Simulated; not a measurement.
# S2Se2C, r2SCAN: a self-consistent calculation at fixed positions

Program: an electronic-structure code (development build), plane waves with its own PAW datasets. The cell is a known structure type with other elements put in, at an estimated volume. It was generated, and needn't be a real material.

## Input

Lengths are in Å, energies in eV and positions fractional. Keys for the starting density, mixing and convergence are left out.

```yaml
crystal:
  lattice:
    - [1.772933, 3.070802, 0.0]
    - [-1.772933, 3.070802, 0.0]
    - [0.0, -2.047201, 9.193182]
  atoms:
    - { symbol: S, position: [0.374, 0.374, 0.122] }
    - { symbol: S, position: [0.626, 0.626, 0.878] }
    - { symbol: Se, position: [0.23, 0.23, 0.69] }
    - { symbol: Se, position: [0.77, 0.77, 0.31] }
    - { symbol: C, position: [0.0, 0.0, 0.0] }
kpoints:
  mp_grid: { grid: [6, 6, 2], shift: [0.5, 0.5, 0.5] }
magnetization:
  spin_polarized: false
scf:
  occupations: { method: cold, width: 0.0155 }
  lower_state_search: "off"
hamiltonian:
  pseudopotentials: { kind: paw }
  xc: r2scan
basis:
  ecutwfc: 500
```

## Result

- Free energy: -13012.6328 eV per cell, -2602.5266 eV per atom (its zero depends on the PAW datasets)
- Energy extrapolated to zero smearing: -13012.6328 eV per cell
- Valence electrons: 48
- k-points at the start of the run: 21
- Spin: not polarised

Electrons near each atom are the smooth valence density's integral over a sphere (radii in Å: S 1.32, Se 1.40, C 1.06). The spheres may overlap, only waves up to 11 Å⁻¹ are summed, and the values aren't ionic charges.

| Atom | Electrons |
|---|---|
| S 1 | 5.04 |
| S 2 | 5.04 |
| Se 3 | 14.72 |
| Se 4 | 14.72 |
| C 5 | 3.28 |

Long-wave Fourier components of the smooth valence density, as its integral over the cell times exp(-iG·r), in electrons:

| h k l | d, Å | Re | Im |
|---|---|---|---|
| 0 0 1 | 9.193 | 0.35 | 0.00 |
| 0 0 2 | 4.597 | -16.0 | 0.00 |
| 0 0 3 | 3.064 | 18.6 | 0.00 |
| 1 0 0 | 3.052 | 1.44 | 0.00 |
| 0 1 0 | 3.052 | 1.44 | 0.00 |
| 1 1 -1 | 3.052 | 1.44 | 0.00 |
| 0 1 -1 | 2.997 | -18.7 | 0.00 |
| 1 0 -1 | 2.997 | -18.7 | 0.00 |
| 1 1 0 | 2.997 | -18.7 | 0.00 |
| 1 0 1 | 2.805 | 15.8 | 0.00 |
| 1 1 -2 | 2.805 | 15.8 | 0.00 |
| 0 1 1 | 2.805 | 15.8 | 0.00 |
| 1 0 -2 | 2.683 | 16.4 | 0.00 |
| 1 1 1 | 2.683 | 16.4 | 0.00 |

This state isn't known to be the ground state.
